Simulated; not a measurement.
# Ir4As8, r2SCAN: a self-consistent calculation at fixed positions

Program: an electronic-structure code (development build), plane waves with its own PAW datasets. The cell is a known structure type with other elements put in, at an estimated volume. It was generated, and needn't be a real material.

## Input

Lengths are in Å, energies in eV and positions fractional. Keys for the starting density, mixing and convergence are left out.

```yaml
crystal:
  lattice:
    - [6.021818, 0.0, 0.0]
    - [0.0, 6.021818, 0.0]
    - [0.0, 0.0, 6.021818]
  atoms:
    - { symbol: Ir, position: [0.0, 0.0, 0.0] }
    - { symbol: Ir, position: [0.5, 0.0, 0.5] }
    - { symbol: Ir, position: [0.5, 0.5, 0.0] }
    - { symbol: Ir, position: [0.0, 0.5, 0.5] }
    - { symbol: As, position: [0.38, 0.38, 0.38] }
    - { symbol: As, position: [0.12, 0.62, 0.88] }
    - { symbol: As, position: [0.88, 0.12, 0.62] }
    - { symbol: As, position: [0.62, 0.88, 0.12] }
    - { symbol: As, position: [0.62, 0.62, 0.62] }
    - { symbol: As, position: [0.88, 0.38, 0.12] }
    - { symbol: As, position: [0.12, 0.88, 0.38] }
    - { symbol: As, position: [0.38, 0.12, 0.88] }
kpoints:
  mp_grid: { grid: [3, 3, 3], shift: [0.0, 0.0, 0.0] }
magnetization:
  spin_polarized: false
scf:
  occupations: { method: fermi_dirac }
  lower_state_search: "off"
hamiltonian:
  pseudopotentials: { kind: paw }
  xc: r2scan
basis:
  ecutwfc: 500
```

## Result

- Free energy: -86716.0141 eV per cell, -7226.3345 eV per atom (its zero depends on the PAW datasets)
- Energy extrapolated to zero smearing: -86715.8626 eV per cell
- Valence electrons: 188
- k-points at the start of the run: 4
- Spin: not polarised

Electrons near each atom are the smooth valence density's integral over a sphere (radii in Å: Ir 1.40, As 1.40). The spheres may overlap, only waves up to 11 Å⁻¹ are summed, and the values aren't ionic charges.

| Atom | Electrons |
|---|---|
| Ir 1 | 16.21 |
| Ir 2 | 16.21 |
| Ir 3 | 16.21 |
| Ir 4 | 16.21 |
| As 5 | 14.24 |
| As 6 | 14.24 |
| As 7 | 14.24 |
| As 8 | 14.24 |
| As 9 | 14.24 |
| As 10 | 14.24 |
| As 11 | 14.24 |
| As 12 | 14.24 |

Long-wave Fourier components of the smooth valence density, as the integral over the cell of the density times exp(-iG·r), in electrons:

| h k l | d, Å | Re | Im |
|---|---|---|---|
| 1 1 1 | 3.477 | 11.5 | 0.00 |
| 1 1 -1 | 3.477 | 11.5 | 0.00 |
| 1 -1 1 | 3.477 | 11.5 | 0.00 |
| 1 -1 -1 | 3.477 | 11.5 | 0.00 |
| 0 0 2 | 3.011 | 45.2 | 0.00 |
| 0 2 0 | 3.011 | 45.2 | 0.00 |
| 2 0 0 | 3.011 | 45.2 | 0.00 |
| 0 2 1 | 2.693 | 50.7 | 0.00 |
| 0 2 -1 | 2.693 | -50.7 | 0.00 |
| 1 0 2 | 2.693 | 50.7 | 0.00 |
| 1 0 -2 | 2.693 | -50.7 | 0.00 |
| 2 1 0 | 2.693 | 50.7 | 0.00 |
| 2 -1 0 | 2.693 | -50.7 | 0.00 |
| 1 1 2 | 2.458 | -34.4 | 0.00 |

This state isn't known to be the ground state.
